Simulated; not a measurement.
# Au8Be8, a composed functional: a self-consistent calculation at fixed positions

Program: an electronic-structure code (development build), plane waves with its own PAW datasets. The cell is a slab in vacuum. It was generated, and needn't be a real material.

## Input

Lengths are in Å, energies in eV and positions fractional. Keys for the starting density, mixing and convergence are left out.

```yaml
crystal:
  lattice:
    - [4.59801, 0.0, 0.0]
    - [0.076968, 4.510658, 0.0]
    - [0.0, 0.0, 25.17423468]
  atoms:
    - { symbol: Au, position: [0.19346, 0.10888, 0.33764681] }
    - { symbol: Au, position: [0.08886, 0.181079, 0.53384296] }
    - { symbol: Au, position: [0.622132, 0.369104, 0.46602648] }
    - { symbol: Au, position: [0.616424, 0.310856, 0.66235319] }
    - { symbol: Au, position: [0.842573, 0.660112, 0.38739963] }
    - { symbol: Au, position: [0.887445, 0.610261, 0.56461111] }
    - { symbol: Au, position: [0.329125, 0.797044, 0.43680859] }
    - { symbol: Au, position: [0.318199, 0.792385, 0.6211428] }
    - { symbol: Be, position: [0.857827, 0.776641, 0.46578892] }
    - { symbol: Be, position: [0.808564, 0.763948, 0.6538978] }
    - { symbol: Be, position: [0.32795, 0.661567, 0.34026861] }
    - { symbol: Be, position: [0.393127, 0.674455, 0.51988429] }
    - { symbol: Be, position: [0.141005, 0.339555, 0.43228269] }
    - { symbol: Be, position: [0.168242, 0.305281, 0.61735813] }
    - { symbol: Be, position: [0.660131, 0.165241, 0.36827013] }
    - { symbol: Be, position: [0.641411, 0.142775, 0.57559413] }
kpoints:
  mp_grid: { grid: [4, 4, 1], shift: [0.5, 0.0, 0.0] }
magnetization:
  spin_polarized: false
scf:
  occupations: { method: fermi_dirac }
  lower_state_search: "off"
hamiltonian:
  pseudopotentials: { kind: paw }
  xc: { exchange: rpbe, correlation: lyp }
efield:
  axis: 3
  dipole_correction: true
  amplitude: 0.128
basis:
  ecutwfc: 420
```

## Result

- Free energy: -105932.4441 eV per cell, -6620.7778 eV per atom (its zero depends on the PAW datasets)
- Energy extrapolated to zero smearing: -105932.3715 eV per cell
- Valence electrons: 168
- k-points at the start of the run: 8
- Spin: not polarised

Electrons near each atom are the smooth valence density's integral over a sphere (radii in Å: Au 1.40, Be 1.31). The spheres may overlap, only waves up to 11 Å⁻¹ are summed, and the values aren't ionic charges.

| Atom | Electrons |
|---|---|
| Au 1 | 18.00 |
| Au 2 | 18.36 |
| Au 3 | 18.36 |
| Au 4 | 17.97 |
| Au 5 | 18.30 |
| Au 6 | 18.47 |
| Au 7 | 18.41 |
| Au 8 | 18.14 |
| Be 9 | 2.78 |
| Be 10 | 2.00 |
| Be 11 | 2.03 |
| Be 12 | 2.31 |
| Be 13 | 2.28 |
| Be 14 | 2.42 |
| Be 15 | 1.89 |
| Be 16 | 2.09 |

Long-wave Fourier components of the smooth valence density, as its integral over the cell times exp(-iG·r), in electrons:

| h k l | d, Å | Re | Im |
|---|---|---|---|
| 0 0 1 | 25.174 | -132 | 0.61 |
| 0 0 2 | 12.587 | 50.5 | -0.26 |
| 0 0 3 | 8.391 | 17.1 | -1.35 |
| 0 0 4 | 6.294 | -35.1 | 3.39 |
| 0 0 5 | 5.035 | 14.3 | -4.28 |
| 1 0 0 | 4.597 | 1.95 | -6.10 |
| 1 0 1 | 4.522 | -13.1 | -7.56 |
| 1 0 -1 | 4.522 | 4.60 | 14.0 |
| 0 1 0 | 4.511 | -9.73 | 3.40 |
| 0 1 1 | 4.440 | 15.2 | -15.2 |
| 0 1 -1 | 4.440 | 6.60 | 3.16 |
| 1 0 2 | 4.318 | 13.2 | 8.22 |
| 1 0 -2 | 4.318 | 3.20 | -2.73 |
| 0 1 2 | 4.246 | -18.6 | 15.0 |

This state isn't known to be the ground state.
